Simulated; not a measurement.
# MnF3, PBE +U: a self-consistent calculation at fixed positions

Program: an electronic-structure code (development build), plane waves with its own PAW datasets. The cell is a known structure type with other elements put in, at an estimated volume. It was generated, and needn't be a real material.

## Input

Lengths are in Å, energies in eV and positions fractional. Keys for the starting density, mixing and convergence are left out.

```yaml
crystal:
  lattice:
    - [3.85413945, 0.0, 0.0]
    - [0.0, 3.85413945, 0.0]
    - [0.0, 0.0, 3.85413945]
  atoms:
    - { symbol: Mn, position: [0.0, 0.0, 0.0], spin: 4.5 }
    - { symbol: F, position: [0.5, 0.0, 0.0] }
    - { symbol: F, position: [0.0, 0.5, 0.0] }
    - { symbol: F, position: [0.0, 0.0, 0.5] }
kpoints:
  mp_grid: { grid: [5, 5, 5], shift: [0.0, 0.0, 0.0] }
magnetization:
  spin_polarized: true
scf:
  occupations: { method: fermi_dirac, width: 0.0284 }
hamiltonian:
  pseudopotentials: { kind: paw }
  xc: pbe
  hubbard:
    sites: [{ species: Mn, l: d, u_eff: 1.14 }]
    projectors: all-electron-ortho-atomic
basis:
  ecutwfc: 420
```

## Result

- Free energy: -6324.8645 eV per cell, -1581.2161 eV per atom (its zero depends on the PAW datasets)
- Energy extrapolated to zero smearing: -6324.8633 eV per cell
- Valence electrons: 36
- k-points at the start of the run: 10
- Spin: collinear
- Total spin moment of the cell: about 4.0 μB

Electrons near each atom are the smooth valence density's integral over a sphere (radii in Å: Mn 1.40, F 0.96). The spheres may overlap, only waves up to 11 Å⁻¹ are summed, and the values aren't ionic charges. The spin moments are the program's own, from other spheres that don't overlap.

| Atom | Electrons | Spin moment, μB |
|---|---|---|
| Mn 1 | 15.03 | 3.37 |
| F 2 | 6.74 | 0.04 |
| F 3 | 6.74 | 0.04 |
| F 4 | 6.74 | 0.04 |

Eigenvalues of the Hubbard occupation matrices (spin up; spin down):

- Mn 1 3d: 0.69 0.69 0.99 0.99 0.99; 0.08 0.08 0.08 0.16 0.16

Long-wave Fourier components of the smooth valence density, as the integral over the cell of the density times exp(-iG·r), in electrons:

| h k l | d, Å | Re | Im |
|---|---|---|---|
| 0 0 1 | 3.854 | 17.5 | 0.00 |
| 0 1 0 | 3.854 | 17.5 | 0.00 |
| 1 0 0 | 3.854 | 17.5 | 0.00 |
| 0 1 1 | 2.725 | 4.38 | 0.00 |
| 0 1 -1 | 2.725 | 4.38 | 0.00 |
| 1 0 1 | 2.725 | 4.38 | 0.00 |
| 1 0 -1 | 2.725 | 4.38 | 0.00 |
| 1 1 0 | 2.725 | 4.38 | 0.00 |
| 1 -1 0 | 2.725 | 4.38 | 0.00 |
| 1 1 1 | 2.225 | -5.00 | 0.00 |
| 1 1 -1 | 2.225 | -5.00 | 0.00 |
| 1 -1 1 | 2.225 | -5.00 | 0.00 |
| 1 -1 -1 | 2.225 | -5.00 | 0.00 |
| 0 0 2 | 1.927 | 18.7 | 0.00 |

This state isn't known to be the ground state.
